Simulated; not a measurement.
# F3Mo, a composed functional: a self-consistent calculation at fixed positions

Program: an electronic-structure code (development build), plane waves with its own PAW datasets. The cell is strained, with displaced atoms. It was generated, and needn't be a real material.

## Input

Lengths are in Å, energies in eV and positions fractional. Keys for the starting density, mixing and convergence are left out.

```yaml
crystal:
  lattice:
    - [3.843387, 0.022732, 0.069192]
    - [0.022732, 3.827508, 0.036792]
    - [0.069192, 0.036792, 3.94072]
  atoms:
    - { symbol: F, position: [0.423751, 0.940215, 0.970238] }
    - { symbol: F, position: [0.992139, 0.467784, 0.965259] }
    - { symbol: F, position: [0.949343, 0.9959, 0.507903] }
    - { symbol: Mo, position: [0.976496, 0.015788, 0.013371], spin: 2.0 }
kpoints:
  mp_grid: { grid: [5, 5, 5], shift: [0, 0, 0] }
magnetization:
  spin_polarized: true
scf:
  occupations: { method: fermi_dirac }
hamiltonian:
  pseudopotentials: { kind: paw }
  xc:
    exchange: pbe
    correlation: pbe
    exx: { coeff: 0.339, omega: 0.23 }
basis:
  ecutwfc: 420
```

## Result

- Free energy: -7382.4986 eV per cell, -1845.6247 eV per atom (its zero depends on the PAW datasets)
- Energy extrapolated to zero smearing: -7382.4986 eV per cell
- Valence electrons: 35
- k-points at the start of the run: 63
- Spin: collinear
- Total spin moment of the cell: about 3.0 μB

Electrons near each atom are the smooth valence density's integral over a sphere (radii in Å: F 0.96, Mo 1.40). The spheres may overlap, only waves up to 11 Å⁻¹ are summed, and the values aren't ionic charges. The spin moments are the program's own, from other spheres that don't overlap.

| Atom | Electrons | Spin moment, μB |
|---|---|---|
| F 1 | 6.95 | 0.09 |
| F 2 | 6.97 | 0.10 |
| F 3 | 6.87 | 0.07 |
| Mo 4 | 13.99 | 1.25 |

Long-wave Fourier components of the smooth valence density, as the integral over the cell of the density times exp(-iG·r), in electrons:

| h k l | d, Å | Re | Im |
|---|---|---|---|
| 0 0 1 | 3.938 | 15.3 | 1.99 |
| 1 0 0 | 3.841 | 15.7 | 0.78 |
| 0 1 0 | 3.827 | 15.1 | 0.26 |
| 1 0 1 | 2.800 | 2.98 | -2.86 |
| 0 1 1 | 2.771 | 1.33 | -0.54 |
| 1 1 0 | 2.727 | 3.38 | -3.18 |
| 0 1 -1 | 2.719 | 1.65 | 0.57 |
| 1 0 -1 | 2.703 | 2.02 | -2.64 |
| 1 -1 0 | 2.696 | 1.37 | 3.46 |
| 1 1 1 | 2.283 | -5.20 | -7.59 |
| 1 -1 1 | 2.237 | -7.77 | -1.78 |
| 1 -1 -1 | 2.212 | -7.71 | 2.25 |
| 1 1 -1 | 2.203 | -6.74 | -3.92 |
| 0 0 2 | 1.969 | 15.6 | 1.98 |

This state isn't known to be the ground state.
